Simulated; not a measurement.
# Ho2S2, a composed functional: a self-consistent calculation at fixed positions

Program: an electronic-structure code (development build), plane waves with its own PAW datasets. The cell is strained, with displaced atoms. It was generated, and needn't be a real material.

## Input

Lengths are in Å, energies in eV and positions fractional. Keys for the starting density, mixing and convergence are left out.

```yaml
crystal:
  lattice:
    - [2.716959, 2.927612, 0.00919]
    - [2.667592, -2.880555, -0.043276]
    - [0.213648, -0.20506, -23.070425]
  atoms:
    - { symbol: Ho, position: [0.010432, 0.021898, 0.827279] }
    - { symbol: Ho, position: [0.020255, 0.976859, 0.175645] }
    - { symbol: S, position: [0.493884, 0.510221, 0.799663] }
    - { symbol: S, position: [0.518037, 0.506034, 0.200015] }
kpoints:
  mp_grid: { grid: [5, 5, 1], shift: [0.0, 0.5, 0.0] }
magnetization:
  spin_polarized: false
scf:
  occupations: { method: fermi_dirac }
  lower_state_search: "off"
hamiltonian:
  pseudopotentials: { kind: paw }
  xc:
    exchange: { pbe: { weight: 1.0, kappa: 0.467, mu: 0.2615 } }
    correlation: lda
basis:
  ecutwfc: 420
```

## Result

- Free energy: -24701.5405 eV per cell, -6175.3851 eV per atom (its zero depends on the PAW datasets)
- Energy extrapolated to zero smearing: -24700.8159 eV per cell
- Valence electrons: 54
- k-points at the start of the run: 13
- Spin: not polarised

Electrons near each atom are the smooth valence density's integral over a sphere (radii in Å: Ho 1.40, S 1.32). The spheres may overlap, only waves up to 11 Å⁻¹ are summed, and the values aren't ionic charges.

| Atom | Electrons |
|---|---|
| Ho 1 | 18.90 |
| Ho 2 | 18.91 |
| S 3 | 5.34 |
| S 4 | 5.36 |

Long-wave Fourier components of the smooth valence density, as its integral over the cell times exp(-iG·r), in electrons:

| h k l | d, Å | Re | Im |
|---|---|---|---|
| 0 0 1 | 23.066 | 22.6 | -0.17 |
| 0 0 2 | 11.533 | -32.7 | 0.40 |
| 0 0 3 | 7.689 | -46.8 | 1.02 |
| 0 0 4 | 5.766 | -8.78 | 0.46 |
| 0 0 5 | 4.613 | 32.2 | -1.03 |
| 1 0 0 | 3.983 | 23.4 | -2.75 |
| 1 0 -1 | 3.925 | 12.2 | -1.22 |
| 1 0 1 | 3.924 | 11.6 | -1.36 |
| 0 1 0 | 3.914 | 23.2 | 0.53 |
| 0 1 1 | 3.874 | 15.6 | 0.04 |
| 0 0 6 | 3.844 | 32.8 | -1.67 |
| 0 1 -1 | 3.844 | 7.89 | 0.26 |
| 1 0 -2 | 3.765 | -11.4 | 1.12 |
| 1 0 2 | 3.764 | -12.2 | 1.92 |

This state isn't known to be the ground state.
